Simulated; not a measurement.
# Mg3Bi4Ca2, PBE: a self-consistent calculation at fixed positions

Program: an electronic-structure code (development build), plane waves with its own PAW datasets. The cell is a crystal's, with a point defect. It was generated, and needn't be a real material.

## Input

Lengths are in Å, energies in eV and positions fractional. Keys for the starting density, mixing and convergence are left out.

```yaml
crystal:
  lattice:
    - [7.313233, 4.205402, -0.045797]
    - [-2.390314, 4.12325, 0.004272]
    - [-0.040648, -0.015459, 7.887974]
  atoms:
    - { symbol: Mg, position: [0.664222, 0.969207, 0.604741] }
    - { symbol: Mg, position: [0.332736, 0.009364, 0.366747] }
    - { symbol: Mg, position: [0.842106, 0.513849, 0.393238] }
    - { symbol: Bi, position: [0.1644, 0.497781, 0.22941] }
    - { symbol: Bi, position: [0.674044, 0.984387, 0.237717] }
    - { symbol: Bi, position: [0.348602, 0.027053, 0.758993] }
    - { symbol: Bi, position: [0.785542, 0.491375, 0.737101] }
    - { symbol: Ca, position: [0.004971, 0.952366, 0.004972] }
    - { symbol: Ca, position: [0.518787, 0.529957, 0.9991] }
kpoints:
  mp_grid: { grid: [2, 4, 3], shift: [0.5, 0.5, 0.5] }
magnetization:
  spin_polarized: false
scf:
  occupations: { method: fermi_dirac }
  lower_state_search: "off"
hamiltonian:
  pseudopotentials: { kind: paw }
  xc: pbe
basis:
  ecutwfc: 420
```

## Result

- Free energy: -58994.3762 eV per cell, -6554.9307 eV per atom (its zero depends on the PAW datasets)
- Energy extrapolated to zero smearing: -58994.2842 eV per cell
- Valence electrons: 110
- k-points at the start of the run: 12
- Spin: not polarised

Electrons near each atom are the smooth valence density's integral over a sphere (radii in Å: Mg 1.40, Bi 1.40, Ca 1.40). The spheres may overlap, only waves up to 11 Å⁻¹ are summed, and the values aren't ionic charges.

| Atom | Electrons |
|---|---|
| Mg 1 | 8.97 |
| Mg 2 | 8.78 |
| Mg 3 | 8.87 |
| Bi 4 | 12.96 |
| Bi 5 | 13.01 |
| Bi 6 | 12.84 |
| Bi 7 | 13.03 |
| Ca 8 | 8.33 |
| Ca 9 | 8.39 |

Long-wave Fourier components of the smooth valence density, as its integral over the cell times exp(-iG·r), in electrons:

| h k l | d, Å | Re | Im |
|---|---|---|---|
| 1 0 0 | 8.436 | -8.49 | 11.1 |
| 0 0 1 | 7.888 | -0.67 | -7.14 |
| 1 0 -1 | 5.793 | 9.76 | -0.08 |
| 1 0 1 | 5.730 | -4.78 | -15.8 |
| 0 1 0 | 4.766 | 7.68 | 3.89 |
| 2 0 0 | 4.218 | -21.6 | 1.54 |
| 1 -1 0 | 4.156 | -13.2 | -9.06 |
| 1 1 0 | 4.143 | -21.9 | -7.23 |
| 0 1 1 | 4.082 | -2.21 | 5.24 |
| 0 1 -1 | 4.076 | -7.01 | -1.45 |
| 0 0 2 | 3.944 | -23.5 | 2.73 |
| 2 0 -1 | 3.736 | 36.5 | -8.80 |
| 2 0 1 | 3.703 | 4.04 | -7.30 |
| 1 -1 -1 | 3.687 | -2.54 | -0.02 |

This state isn't known to be the ground state.
